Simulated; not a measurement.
# Cu6S6, r2SCAN: a self-consistent calculation at fixed positions

Program: an electronic-structure code (development build), plane waves with its own PAW datasets. The cell matches entry 9008390 of the Crystallography Open Database, at 1.040 times its volume per atom.

## Input

Lengths are in Å, energies in eV and positions fractional. Keys for the starting density, mixing and convergence are left out.

```yaml
crystal:
  lattice:
    - [1.90630553, 3.32729596, 0.0]
    - [1.90630553, -3.32729596, 0.0]
    - [0.0, 0.0, -16.43890894]
  atoms:
    - { symbol: Cu, position: [0.3623, 0.6377, 0.25] }
    - { symbol: Cu, position: [0.6377, 0.3623, 0.75] }
    - { symbol: Cu, position: [0.3372, 0.6628, 0.893] }
    - { symbol: Cu, position: [0.6628, 0.3372, 0.393] }
    - { symbol: Cu, position: [0.6628, 0.3372, 0.107] }
    - { symbol: Cu, position: [0.3372, 0.6628, 0.607] }
    - { symbol: S, position: [0.3068, 0.6932, 0.75] }
    - { symbol: S, position: [0.6932, 0.3068, 0.25] }
    - { symbol: S, position: [0.0008, 0.9992, 0.9373] }
    - { symbol: S, position: [0.9992, 0.0008, 0.4373] }
    - { symbol: S, position: [0.9992, 0.0008, 0.0627] }
    - { symbol: S, position: [0.0008, 0.9992, 0.5627] }
kpoints:
  mp_grid: { grid: [5, 5, 2], shift: [0.5, 0.5, 0.0] }
magnetization:
  spin_polarized: false
scf:
  occupations: { method: fermi_dirac }
  lower_state_search: "off"
hamiltonian:
  pseudopotentials: { kind: paw }
  xc: r2scan
total_charge: -2
basis:
  ecutwfc: 500
```

## Result

- Free energy: -45207.1907 eV per cell, -3767.2659 eV per atom (its zero depends on the PAW datasets)
- Energy extrapolated to zero smearing: -45207.1842 eV per cell
- Valence electrons: 152
- k-points at the start of the run: 18
- Spin: not polarised

Electrons near each atom are the smooth valence density's integral over a sphere (radii in Å: Cu 1.40, S 1.32). The spheres may overlap, only waves up to 11 Å⁻¹ are summed, and the values aren't ionic charges.

| Atom | Electrons |
|---|---|
| Cu 1 | 18.98 |
| Cu 2 | 18.98 |
| Cu 3 | 18.80 |
| Cu 4 | 18.80 |
| Cu 5 | 18.80 |
| Cu 6 | 18.80 |
| S 7 | 5.72 |
| S 8 | 5.72 |
| S 9 | 5.66 |
| S 10 | 5.66 |
| S 11 | 5.66 |
| S 12 | 5.66 |

Long-wave Fourier components of the smooth valence density, as its integral over the cell times exp(-iG·r), in electrons:

| h k l | d, Å | Re | Im |
|---|---|---|---|
| 0 0 2 | 8.220 | -15.8 | 0.00 |
| 0 0 4 | 4.110 | -18.4 | 0.00 |
| 1 -1 0 | 3.327 | -25.4 | 0.00 |
| 0 1 0 | 3.308 | -41.6 | 0.00 |
| 1 0 0 | 3.308 | -41.6 | 0.00 |
| 1 -1 1 | 3.261 | -7.53 | 0.00 |
| 1 -1 -1 | 3.261 | 7.53 | 0.00 |
| 0 1 1 | 3.243 | -14.7 | 0.00 |
| 0 1 -1 | 3.243 | 14.7 | 0.00 |
| 1 0 1 | 3.243 | 14.7 | 0.00 |
| 1 0 -1 | 3.243 | -14.7 | 0.00 |
| 1 -1 2 | 3.084 | 10.4 | 0.00 |
| 1 -1 -2 | 3.084 | 10.4 | 0.00 |
| 0 1 2 | 3.069 | 21.7 | 0.00 |

This state isn't known to be the ground state.
